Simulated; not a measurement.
# La4Ge8Pt4, a composed functional: a self-consistent calculation at fixed positions

Program: an electronic-structure code (development build), plane waves with its own PAW datasets. The cell is a known structure type with other elements put in, then strained and with its atoms displaced. It was generated, and needn't be a real material.

## Input

Lengths are in Å, energies in eV and positions fractional. Keys for the starting density, mixing and convergence are left out.

```yaml
crystal:
  lattice:
    - [-0.046197, -0.055421, 8.962513]
    - [4.481485, -0.003329, -0.022738]
    - [2.257489, 8.495829, -4.544671]
  atoms:
    - { symbol: La, position: [0.724422, 0.787151, 0.437193] }
    - { symbol: La, position: [0.297488, 0.212049, 0.592763] }
    - { symbol: Ge, position: [0.574836, 0.430882, 0.154883] }
    - { symbol: Ge, position: [0.410888, 0.56644, 0.843916] }
    - { symbol: La, position: [0.293344, 0.972998, 0.015023] }
    - { symbol: La, position: [0.700656, 0.999807, 0.973649] }
    - { symbol: Ge, position: [0.656171, 0.192709, 0.619104] }
    - { symbol: Ge, position: [0.044316, 0.767878, 0.411206] }
    - { symbol: Ge, position: [0.354238, 0.78254, 0.395201] }
    - { symbol: Ge, position: [0.941572, 0.199233, 0.591388] }
    - { symbol: Pt, position: [0.365173, 0.362554, 0.279184] }
    - { symbol: Pt, position: [0.109285, 0.608885, 0.714054] }
    - { symbol: Pt, position: [0.620274, 0.652275, 0.723521] }
    - { symbol: Pt, position: [0.913213, 0.389507, 0.27632] }
    - { symbol: Ge, position: [0.061242, 0.406485, 0.158782] }
    - { symbol: Ge, position: [0.915065, 0.585, 0.850174] }
kpoints:
  mp_grid: { grid: [3, 4, 2], shift: [0.5, 0.0, 0.5] }
magnetization:
  spin_polarized: false
scf:
  occupations: { method: fermi_dirac, width: 0.0283 }
  lower_state_search: "off"
hamiltonian:
  pseudopotentials: { kind: paw }
  xc: { exchange: r2scan, correlation: pbesol }
basis:
  ecutwfc: 500
```

## Result

- Free energy: -109779.5156 eV per cell, -6861.2197 eV per atom (its zero depends on the PAW datasets)
- Energy extrapolated to zero smearing: -109779.5077 eV per cell
- Valence electrons: 228
- k-points at the start of the run: 12
- Spin: not polarised

Electrons near each atom are the smooth valence density's integral over a sphere (radii in Å: La 1.40, Ge 1.40, Pt 1.40). The spheres may overlap, only waves up to 11 Å⁻¹ are summed, and the values aren't ionic charges.

| Atom | Electrons |
|---|---|
| La 1 | 8.32 |
| La 2 | 8.31 |
| Ge 3 | 13.08 |
| Ge 4 | 13.31 |
| La 5 | 8.16 |
| La 6 | 8.18 |
| Ge 7 | 13.11 |
| Ge 8 | 13.14 |
| Ge 9 | 13.05 |
| Ge 10 | 13.09 |
| Pt 11 | 17.17 |
| Pt 12 | 17.15 |
| Pt 13 | 17.26 |
| Pt 14 | 17.36 |
| Ge 15 | 13.47 |
| Ge 16 | 13.05 |

Long-wave Fourier components of the smooth valence density, as its integral over the cell times exp(-iG·r), in electrons:

| h k l | d, Å | Re | Im |
|---|---|---|---|
| 0 0 1 | 8.469 | -23.0 | 2.81 |
| 1 0 -1 | 7.962 | 3.91 | 4.68 |
| 1 0 0 | 7.881 | 4.58 | -0.49 |
| 1 0 -2 | 4.804 | -14.0 | 3.10 |
| 1 0 1 | 4.751 | -25.2 | -3.49 |
| 2 0 -1 | 4.481 | -24.8 | 6.87 |
| 0 1 0 | 4.334 | -52.3 | 2.11 |
| 0 1 1 | 4.331 | -39.6 | 2.70 |
| 0 0 2 | 4.235 | -36.0 | -1.62 |
| 1 -1 -1 | 4.025 | 11.9 | -2.89 |
| 1 1 0 | 3.992 | 0.07 | 2.32 |
| 2 0 -2 | 3.981 | 29.7 | 4.16 |
| 2 0 0 | 3.941 | 23.1 | 4.80 |
| 1 -1 -2 | 3.641 | -10.7 | -4.98 |

This state isn't known to be the ground state.
